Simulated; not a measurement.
# Fe2Ge2Er, a composed functional: a self-consistent calculation at fixed positions

Program: an electronic-structure code (development build), plane waves with its own PAW datasets. The cell matches entry 1539809 of the Crystallography Open Database, at 1.031 times its volume per atom.

## Input

Lengths are in Å, energies in eV and positions fractional. Keys for the starting density, mixing and convergence are left out.

```yaml
crystal:
  lattice:
    - [-1.98635091, 1.98635091, 5.26241541]
    - [1.98635091, -1.98635091, 5.26241541]
    - [1.98635091, 1.98635091, -5.26241541]
  atoms:
    - { symbol: Fe, position: [0.75, 0.25, 0.5] }
    - { symbol: Fe, position: [0.25, 0.75, 0.5] }
    - { symbol: Ge, position: [0.375, 0.375, 0.0] }
    - { symbol: Ge, position: [0.625, 0.625, 0.0] }
    - { symbol: Er, position: [0.0, 0.0, 0.0] }
kpoints:
  mp_grid: { grid: [5, 5, 6], shift: [0.0, 0.0, 0.0] }
magnetization:
  spin_polarized: false
scf:
  occupations: { method: cold, width: 0.0155 }
hamiltonian:
  pseudopotentials: { kind: paw }
  xc: { exchange: r2scan, correlation: pbe }
basis:
  ecutwfc: 500
```

## Result

- Free energy: -29670.3346 eV per cell, -5934.0669 eV per atom (its zero depends on the PAW datasets)
- Energy extrapolated to zero smearing: -29670.3346 eV per cell
- Valence electrons: 82
- k-points at the start of the run: 48
- Spin: not polarised

Electrons near each atom are the smooth valence density's integral over a sphere (radii in Å: Fe 1.40, Ge 1.40, Er 1.40). The spheres may overlap, only waves up to 11 Å⁻¹ are summed, and the values aren't ionic charges.

| Atom | Electrons |
|---|---|
| Fe 1 | 15.86 |
| Fe 2 | 15.86 |
| Ge 3 | 13.37 |
| Ge 4 | 13.37 |
| Er 5 | 19.92 |

Long-wave Fourier components of the smooth valence density, as its integral over the cell times exp(-iG·r), in electrons:

| h k l | d, Å | Re | Im |
|---|---|---|---|
| 1 1 -1 | 5.262 | -9.84 | 0.00 |
| 0 1 0 | 3.717 | 1.09 | 0.00 |
| 1 0 -1 | 3.717 | 1.09 | 0.00 |
| 0 1 -1 | 3.717 | 1.09 | 0.00 |
| 1 0 0 | 3.717 | 1.09 | 0.00 |
| 1 -1 0 | 2.809 | 10.5 | 0.00 |
| 0 0 1 | 2.809 | 10.5 | 0.00 |
| 2 2 -2 | 2.631 | 16.2 | 0.00 |
| 1 2 -1 | 2.630 | 25.9 | 0.00 |
| 1 2 -2 | 2.630 | 25.9 | 0.00 |
| 2 1 -1 | 2.630 | 25.9 | 0.00 |
| 2 1 -2 | 2.630 | 25.9 | 0.00 |
| 0 2 -1 | 2.478 | 32.8 | 0.00 |
| 1 1 0 | 2.478 | 32.8 | 0.00 |

A later search on this cell and these settings reached a state 4.5 meV per atom lower, so the state above isn't the ground state.
